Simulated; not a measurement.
# AuS4, r2SCAN: a self-consistent calculation at fixed positions

Program: an electronic-structure code (development build), plane waves with its own PAW datasets. The system is an isolated atom, molecule or cluster in a periodic box.

## Input

Lengths are in Å, energies in eV and positions fractional. Keys for the starting density, mixing and convergence are left out.

```yaml
crystal:
  lattice:
    - [13.291232, 0.0, 0.0]
    - [0.0, 13.121902, 0.0]
    - [0.0, 0.0, 13.181901]
  atoms:
    - { symbol: Au, position: [0.486354376, 0.511718743, 0.518291399] }
    - { symbol: S, position: [0.419121362, 0.46342403, 0.38839845] }
    - { symbol: S, position: [0.614796428, 0.591911181, 0.483791958] }
    - { symbol: S, position: [0.520900437, 0.390174386, 0.61160155] }
    - { symbol: S, position: [0.385203572, 0.609825614, 0.594563022] }
kpoints:
  mp_grid: { grid: [1, 1, 1], shift: [0.0, 0.0, 0.0] }
magnetization:
  spin_polarized: true
scf:
  occupations: { method: fermi_dirac }
hamiltonian:
  pseudopotentials: { kind: paw }
  xc: r2scan
basis:
  ecutwfc: 500
```

## Result

- Free energy: -16778.0702 eV per cell, -3355.6140 eV per atom (its zero depends on the PAW datasets)
- Energy extrapolated to zero smearing: -16777.9703 eV per cell
- Valence electrons: 43
- k-points at the start of the run: 1
- Spin: collinear
- Total spin moment of the cell: about 0.9 μB

Electrons near each atom are the smooth valence density's integral over a sphere (radii in Å: Au 1.40, S 1.32). The spheres may overlap, only waves up to 11 Å⁻¹ are summed, and the values aren't ionic charges. The spin moments are the program's own, from other spheres that don't overlap.

| Atom | Electrons | Spin moment, μB |
|---|---|---|
| Au 1 | 18.89 | 0.09 |
| S 2 | 5.48 | 0.07 |
| S 3 | 5.42 | 0.08 |
| S 4 | 5.40 | 0.08 |
| S 5 | 5.30 | 0.14 |

Long-wave Fourier components of the smooth valence density, as its integral over the cell times exp(-iG·r), in electrons:

| h k l | d, Å | Re | Im |
|---|---|---|---|
| 1 0 0 | 13.291 | -37.7 | -3.62 |
| 0 0 1 | 13.182 | -37.5 | 4.75 |
| 0 1 0 | 13.122 | -37.6 | 3.18 |
| 1 0 1 | 9.359 | 33.4 | -1.92 |
| 1 0 -1 | 9.359 | 32.6 | 6.77 |
| 1 1 0 | 9.338 | 33.5 | 1.67 |
| 1 -1 0 | 9.338 | 32.9 | 4.98 |
| 0 1 1 | 9.300 | 32.7 | -6.79 |
| 0 1 -1 | 9.300 | 33.4 | -0.29 |
| 1 1 1 | 7.620 | -29.5 | 4.97 |
| 1 1 -1 | 7.620 | -29.2 | -5.25 |
| 1 -1 1 | 7.620 | -29.3 | -3.44 |
| 1 -1 -1 | 7.620 | -29.5 | -5.47 |
| 2 0 0 | 6.646 | 25.4 | 5.82 |

This state isn't known to be the ground state.
